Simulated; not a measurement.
# BaMn2O3, r2SCAN with spin-orbit coupling: a self-consistent calculation at fixed positions

Program: an electronic-structure code (development build), plane waves with its own PAW datasets. The cell matches entry 2002227 of the Crystallography Open Database, at 0.995 times its volume per atom.

## Input

Lengths are in Å, energies in eV and positions fractional. Keys for the starting density, mixing and convergence are left out.

```yaml
crystal:
  lattice:
    - [0.0, 0.0, 3.546066]
    - [0.0, -4.377674, 0.0]
    - [5.474339, 2.188837, -1.773033]
  atoms:
    - { symbol: Ba, position: [0.5, 0.0, 0.0] }
    - { symbol: Mn, position: [0.1883, 0.6883, 0.3766], spin: 4.5, spin_axis: [0.88919, 0.35553, -0.28799] }
    - { symbol: Mn, position: [0.8117, 0.3117, 0.6234], spin: -4.5, spin_axis: [0.88919, 0.35553, -0.28799] }
    - { symbol: O, position: [0.203, 0.203, 0.406] }
    - { symbol: O, position: [0.797, 0.797, 0.594] }
    - { symbol: O, position: [0.0, 0.5, 0.0] }
kpoints:
  mp_grid: { grid: [5, 5, 4], shift: [0.0, 0.0, 0.5] }
magnetization:
  noncollinear: true
  spin_orbit: true
scf:
  occupations: { method: fermi_dirac }
hamiltonian:
  pseudopotentials: { kind: paw_fr }
  xc: r2scan
basis:
  ecutwfc: 500
```

## Result

- Free energy: -15467.9803 eV per cell, -2577.9967 eV per atom (its zero depends on the PAW datasets)
- Energy extrapolated to zero smearing: -15467.9798 eV per cell
- Valence electrons: 58
- k-points at the start of the run: 100
- Spin: spinor wavefunctions
- Total spin moment of the cell: about (0.0, 0.0, 0.0) μB

Electrons near each atom are the smooth valence density's integral over a sphere (radii in Å: Ba 1.40, Mn 1.40, O 0.95). The spheres may overlap, only waves up to 11 Å⁻¹ are summed, and the values aren't ionic charges. The spin moments are the program's own, under a smooth weight round each atom that overlaps its neighbours', so an atom can show some of a neighbour's spin and they needn't add up to the total.

| Atom | Electrons | Spin moment (x, y, z), μB |
|---|---|---|
| Ba 1 | 7.41 | 0.00, 0.00, 0.00 |
| Mn 2 | 14.29 | 3.68, 1.47, -1.19 |
| Mn 3 | 14.29 | -3.68, -1.47, 1.19 |
| O 4 | 5.71 | -0.06, -0.03, 0.02 |
| O 5 | 5.71 | 0.06, 0.03, -0.02 |
| O 6 | 5.69 | 0.00, 0.00, 0.00 |

Long-wave Fourier components of the smooth valence density, as its integral over the cell times exp(-iG·r), in electrons:

| h k l | d, Å | Re | Im |
|---|---|---|---|
| 0 0 1 | 5.474 | -15.5 | 0.00 |
| 0 1 0 | 4.065 | -5.92 | 0.00 |
| 0 1 -1 | 4.065 | -5.92 | 0.00 |
| 1 0 0 | 3.373 | 11.9 | 0.00 |
| 1 0 -1 | 3.373 | 11.9 | 0.00 |
| 0 1 1 | 2.803 | 10.1 | 0.00 |
| 0 1 -2 | 2.803 | 10.1 | 0.00 |
| 1 1 -1 | 2.756 | -18.3 | 0.00 |
| 1 -1 0 | 2.756 | -18.3 | 0.00 |
| 0 0 2 | 2.737 | 10.8 | 0.00 |
| 1 0 1 | 2.543 | -21.7 | 0.00 |
| 1 0 -2 | 2.543 | -21.7 | 0.00 |
| 1 1 0 | 2.461 | 0.47 | 0.00 |
| 1 1 -2 | 2.461 | 0.47 | 0.00 |

This state isn't known to be the ground state.
